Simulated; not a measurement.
# Ag4Cd4Pt6Zn2, r2SCAN: a self-consistent calculation at fixed positions

Program: an electronic-structure code (development build), plane waves with its own PAW datasets. The cell is a stack of two films. It was generated, and needn't be a real material.

## Input

Lengths are in Å, energies in eV and positions fractional. Keys for the starting density, mixing and convergence are left out.

```yaml
crystal:
  lattice:
    - [3.5758, -0.024894, -0.125594]
    - [0.024894, -3.632239, -0.037191]
    - [-0.73253, 0.216918, 21.60633]
  atoms:
    - { symbol: Ag, position: [0.010819, 0.686918, 0.094896] }
    - { symbol: Ag, position: [0.020962, 0.672757, 0.237032] }
    - { symbol: Ag, position: [0.975566, 0.700266, 0.36448] }
    - { symbol: Ag, position: [0.0278, 0.70279, 0.510003] }
    - { symbol: Cd, position: [0.49889, 0.178047, 0.031003] }
    - { symbol: Cd, position: [0.542943, 0.192898, 0.170131] }
    - { symbol: Cd, position: [0.526239, 0.125809, 0.305652] }
    - { symbol: Cd, position: [0.47726, 0.195353, 0.436283] }
    - { symbol: Pt, position: [0.966735, 0.504595, 0.610867] }
    - { symbol: Pt, position: [0.936548, 0.548682, 0.832936] }
    - { symbol: Pt, position: [0.484477, 0.52883, 0.724871] }
    - { symbol: Pt, position: [0.455436, 0.528953, 0.934786] }
    - { symbol: Pt, position: [0.479445, 0.987844, 0.615006] }
    - { symbol: Pt, position: [0.428905, 0.049765, 0.834882] }
    - { symbol: Zn, position: [0.960513, 0.005497, 0.721685] }
    - { symbol: Zn, position: [0.000144, 0.002703, 0.938009] }
kpoints:
  mp_grid: { grid: [5, 5, 1], shift: [0.5, 0.0, 0.0] }
magnetization:
  spin_polarized: false
scf:
  occupations: { method: fermi_dirac }
  lower_state_search: "off"
hamiltonian:
  pseudopotentials: { kind: paw }
  xc: r2scan
basis:
  ecutwfc: 500
```

## Result

- Free energy: -145359.2465 eV per cell, -9084.9529 eV per atom (its zero depends on the PAW datasets)
- Energy extrapolated to zero smearing: -145359.1165 eV per cell
- Valence electrons: 288
- k-points at the start of the run: 13
- Spin: not polarised

Electrons near each atom are the smooth valence density's integral over a sphere (radii in Å: Ag 1.40, Cd 1.40, Pt 1.40, Zn 1.40). The spheres may overlap, only waves up to 11 Å⁻¹ are summed, and the values aren't ionic charges.

| Atom | Electrons |
|---|---|
| Ag 1 | 18.04 |
| Ag 2 | 18.12 |
| Ag 3 | 18.17 |
| Ag 4 | 18.21 |
| Cd 5 | 18.94 |
| Cd 6 | 18.75 |
| Cd 7 | 18.89 |
| Cd 8 | 18.70 |
| Pt 9 | 17.32 |
| Pt 10 | 17.26 |
| Pt 11 | 17.03 |
| Pt 12 | 17.24 |
| Pt 13 | 17.15 |
| Pt 14 | 17.23 |
| Zn 15 | 11.46 |
| Zn 16 | 11.61 |

Long-wave Fourier components of the smooth valence density, as its integral over the cell times exp(-iG·r), in electrons:

| h k l | d, Å | Re | Im |
|---|---|---|---|
| 0 0 1 | 21.564 | 3.18 | 5.05 |
| 0 0 2 | 10.782 | -8.46 | 5.78 |
| 0 0 3 | 7.188 | 3.20 | 6.17 |
| 0 0 4 | 5.391 | -14.1 | -4.36 |
| 0 0 5 | 4.313 | 4.00 | -7.82 |
| 0 1 0 | 3.631 | 0.32 | 5.81 |
| 0 0 6 | 3.594 | -3.40 | 6.64 |
| 0 1 -1 | 3.593 | 5.30 | -3.80 |
| 0 1 1 | 3.570 | -4.40 | -22.7 |
| 1 0 0 | 3.569 | -9.17 | -0.89 |
| 1 0 -1 | 3.561 | -19.9 | -0.22 |
| 1 0 1 | 3.483 | -10.7 | -2.67 |
| 0 1 -2 | 3.462 | -2.55 | -6.62 |
| 1 0 -2 | 3.460 | -3.73 | -3.05 |

This state isn't known to be the ground state.
